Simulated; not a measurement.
# I2Li2O4H8, r2SCAN: a self-consistent calculation at fixed positions

Program: an electronic-structure code (development build), plane waves with its own PAW datasets. The cell is strained, with displaced atoms. It was generated, and needn't be a real material.

## Input

Lengths are in Å, energies in eV and positions fractional. Keys for the starting density, mixing and convergence are left out.

```yaml
crystal:
  lattice:
    - [5.362239, 0.004754, -0.121005]
    - [2.631729, 6.16041, -0.088244]
    - [0.971403, 2.992877, 6.169054]
  atoms:
    - { symbol: I, position: [0.264981, 0.120009, 0.229545] }
    - { symbol: I, position: [0.7366, 0.854251, 0.779052] }
    - { symbol: Li, position: [0.289459, 0.416988, 0.475024] }
    - { symbol: Li, position: [0.71018, 0.600241, 0.522917] }
    - { symbol: O, position: [0.997476, 0.704939, 0.319062] }
    - { symbol: O, position: [0.018494, 0.298786, 0.685918] }
    - { symbol: O, position: [0.6052, 0.480927, 0.309763] }
    - { symbol: O, position: [0.388288, 0.525485, 0.689922] }
    - { symbol: H, position: [0.973368, 0.705706, 0.170537] }
    - { symbol: H, position: [0.016951, 0.289665, 0.831301] }
    - { symbol: H, position: [0.068397, 0.82198, 0.277951] }
    - { symbol: H, position: [0.93618, 0.184965, 0.719367] }
    - { symbol: H, position: [0.559106, 0.628503, 0.173602] }
    - { symbol: H, position: [0.436497, 0.383722, 0.822918] }
    - { symbol: H, position: [0.727937, 0.359807, 0.269557] }
    - { symbol: H, position: [0.274019, 0.642397, 0.741509] }
kpoints:
  mp_grid: { grid: [4, 3, 3], shift: [0.5, 0.0, 0.5] }
magnetization:
  spin_polarized: false
scf:
  occupations: { method: fermi_dirac }
  lower_state_search: "off"
hamiltonian:
  pseudopotentials: { kind: paw }
  xc: r2scan
basis:
  ecutwfc: 500
```

## Result

- Free energy: -17875.9662 eV per cell, -1117.2479 eV per atom (its zero depends on the PAW datasets)
- Energy extrapolated to zero smearing: -17875.9662 eV per cell
- Valence electrons: 72
- k-points at the start of the run: 18
- Spin: not polarised

Electrons near each atom are the smooth valence density's integral over a sphere (radii in Å: I 1.40, Li 1.40, O 0.95, H 0.66). The spheres may overlap, only waves up to 11 Å⁻¹ are summed, and the values aren't ionic charges.

| Atom | Electrons |
|---|---|
| I 1 | 15.14 |
| I 2 | 15.14 |
| Li 3 | 3.36 |
| Li 4 | 3.12 |
| O 5 | 6.03 |
| O 6 | 6.04 |
| O 7 | 6.04 |
| O 8 | 6.05 |
| H 9 | 0.85 |
| H 10 | 1.01 |
| H 11 | 1.18 |
| H 12 | 1.08 |
| H 13 | 1.00 |
| H 14 | 1.08 |
| H 15 | 1.09 |
| H 16 | 1.05 |

Long-wave Fourier components of the smooth valence density, as its integral over the cell times exp(-iG·r), in electrons:

| h k l | d, Å | Re | Im |
|---|---|---|---|
| 0 0 1 | 6.203 | -8.12 | -0.09 |
| 0 1 0 | 5.557 | -0.84 | 2.09 |
| 0 1 1 | 5.475 | 0.94 | -1.48 |
| 1 0 0 | 4.920 | 0.03 | -0.72 |
| 1 1 0 | 4.676 | -15.4 | -1.41 |
| 1 1 1 | 4.431 | -14.9 | -1.82 |
| 1 0 -1 | 3.981 | 16.4 | 0.60 |
| 1 0 1 | 3.739 | -17.1 | 1.16 |
| 0 1 -1 | 3.463 | 17.7 | 1.78 |
| 0 1 2 | 3.404 | -16.9 | -0.41 |
| 1 1 -1 | 3.288 | 5.18 | 1.31 |
| 1 2 1 | 3.243 | 2.67 | 0.37 |
| 1 -1 -1 | 3.187 | 30.6 | -1.20 |
| 1 -1 0 | 3.136 | 21.5 | -0.69 |

This state isn't known to be the ground state.
